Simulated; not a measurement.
# SnNbRh, a composed functional: a self-consistent calculation at fixed positions

Program: an electronic-structure code (development build), plane waves with its own PAW datasets. The cell matches entry 1523921 of the Crystallography Open Database, at 1.037 times its volume per atom.

## Input

Lengths are in Å, energies in eV and positions fractional. Keys for the starting density, mixing and convergence are left out.

```yaml
crystal:
  lattice:
    - [0.0, 3.103643, 3.103643]
    - [3.103643, 0.0, 3.103643]
    - [3.103643, 3.103643, 0.0]
  atoms:
    - { symbol: Sn, position: [0.25, 0.25, 0.25] }
    - { symbol: Nb, position: [0.0, 0.0, 0.0], spin: 1.0 }
    - { symbol: Rh, position: [0.5, 0.5, 0.5], spin: 1.0 }
kpoints:
  mp_grid: { grid: [3, 3, 3], shift: [0, 0, 0] }
magnetization:
  spin_polarized: true
scf:
  occupations: { method: fermi_dirac, width: 0.0299 }
hamiltonian:
  pseudopotentials: { kind: paw }
  xc:
    exchange: pbe
    correlation: pbe
    exx: { coeff: 0.498, omega: 0.31 }
basis:
  ecutwfc: 420
```

## Result

The hybrid ran on the mesh above. Its free energy and density were then corrected to a 5×5×5 mesh, by adding the change that a PBE run showed between the two meshes.

- Free energy: -16994.7605 eV per cell, -5664.9202 eV per atom (its zero depends on the PAW datasets)
- Valence electrons: 44
- Spin: collinear
- Total spin moment of the cell: about 0.3 μB

Electrons near each atom are the smooth valence density's integral over a sphere (radii in Å: Sn 1.40, Nb 1.40, Rh 1.40). The spheres may overlap, only waves up to 11 Å⁻¹ are summed, and the values aren't ionic charges. The spin moments are the program's own, from other spheres that don't overlap.

| Atom | Electrons | Spin moment, μB |
|---|---|---|
| Sn 1 | 12.79 | 0.00 |
| Nb 2 | 11.11 | 0.16 |
| Rh 3 | 16.36 | 0.07 |

Long-wave Fourier components of the smooth valence density, as its integral over the cell times exp(-iG·r), in electrons:

| h k l | d, Å | Re | Im |
|---|---|---|---|
| 0 0 1 | 3.584 | -4.37 | -9.33 |
| 0 1 0 | 3.584 | -4.37 | -9.33 |
| 1 0 0 | 3.584 | -4.37 | -9.33 |
| 1 1 1 | 3.584 | -4.37 | 9.33 |
| 0 1 1 | 3.104 | 9.48 | 0.00 |
| 1 0 1 | 3.104 | 9.52 | 0.00 |
| 1 1 0 | 3.104 | 9.48 | 0.00 |
| 0 1 -1 | 2.195 | 17.8 | 0.00 |
| 1 0 -1 | 2.195 | 17.8 | 0.00 |
| 1 1 2 | 2.195 | 17.8 | 0.00 |
| 1 -1 0 | 2.195 | 17.8 | 0.00 |
| 1 2 1 | 2.195 | 17.8 | 0.00 |
| 2 1 1 | 2.195 | 17.8 | 0.00 |
| 1 1 -1 | 1.872 | -2.69 | -4.67 |

This state isn't known to be the ground state.
